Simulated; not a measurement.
# Nb3Ir3Sn3, a composed functional: a self-consistent calculation at fixed positions

Program: an electronic-structure code (development build), plane waves with its own PAW datasets. The cell is a known structure type with other elements put in, at an estimated volume. It was generated, and needn't be a real material.

## Input

Lengths are in Å, energies in eV and positions fractional. Keys for the starting density, mixing and convergence are left out.

```yaml
crystal:
  lattice:
    - [7.04162914, 0.0, 0.0]
    - [-3.52081508, 6.09823412, 0.0]
    - [0.0, 0.0, 3.90950358]
  atoms:
    - { symbol: Nb, position: [0.582, 0.0, 0.5] }
    - { symbol: Nb, position: [0.418, 0.418, 0.5] }
    - { symbol: Nb, position: [0.0, 0.582, 0.5] }
    - { symbol: Ir, position: [0.252, 0.0, 0.0] }
    - { symbol: Ir, position: [0.748, 0.748, 0.0] }
    - { symbol: Ir, position: [0.0, 0.252, 0.0] }
    - { symbol: Sn, position: [0.3333, 0.6667, 0.0] }
    - { symbol: Sn, position: [0.6667, 0.3333, 0.0] }
    - { symbol: Sn, position: [0.0, 0.0, 0.5] }
kpoints:
  mp_grid: { grid: [3, 3, 5], shift: [0.0, 0.0, 0.5] }
magnetization:
  spin_polarized: false
scf:
  occupations: { method: fermi_dirac }
  lower_state_search: "off"
hamiltonian:
  pseudopotentials: { kind: paw }
  xc: { exchange: r2scan, correlation: pbe }
basis:
  ecutwfc: 500
```

## Result

- Free energy: -67644.5438 eV per cell, -7516.0604 eV per atom (its zero depends on the PAW datasets)
- Energy extrapolated to zero smearing: -67644.4341 eV per cell
- Valence electrons: 132
- k-points at the start of the run: 12
- Spin: not polarised

Electrons near each atom are the smooth valence density's integral over a sphere (radii in Å: Nb 1.40, Ir 1.40, Sn 1.40). The spheres may overlap, only waves up to 11 Å⁻¹ are summed, and the values aren't ionic charges.

| Atom | Electrons |
|---|---|
| Nb 1 | 11.09 |
| Nb 2 | 11.09 |
| Nb 3 | 11.09 |
| Ir 4 | 16.03 |
| Ir 5 | 16.03 |
| Ir 6 | 16.03 |
| Sn 7 | 12.65 |
| Sn 8 | 12.65 |
| Sn 9 | 12.71 |

Long-wave Fourier components of the smooth valence density, as the integral over the cell of the density times exp(-iG·r), in electrons:

| h k l | d, Å | Re | Im |
|---|---|---|---|
| 1 0 0 | 6.098 | 6.43 | 0.00 |
| 0 1 0 | 6.098 | 6.43 | 0.00 |
| 1 -1 0 | 6.098 | 6.41 | 0.00 |
| 0 0 1 | 3.909 | 21.1 | 0.00 |
| 1 1 0 | 3.521 | 6.26 | -8.82 |
| 2 -1 0 | 3.521 | 6.26 | 8.82 |
| 1 -2 0 | 3.521 | 6.26 | -8.82 |
| 0 1 1 | 3.291 | -1.54 | 0.00 |
| 0 1 -1 | 3.291 | -1.54 | 0.00 |
| 1 0 1 | 3.291 | -1.54 | 0.00 |
| 1 0 -1 | 3.291 | -1.54 | 0.00 |
| 1 -1 1 | 3.291 | -1.55 | 0.00 |
| 1 -1 -1 | 3.291 | -1.55 | 0.00 |
| 2 0 0 | 3.049 | 3.54 | 0.00 |

This state isn't known to be the ground state.
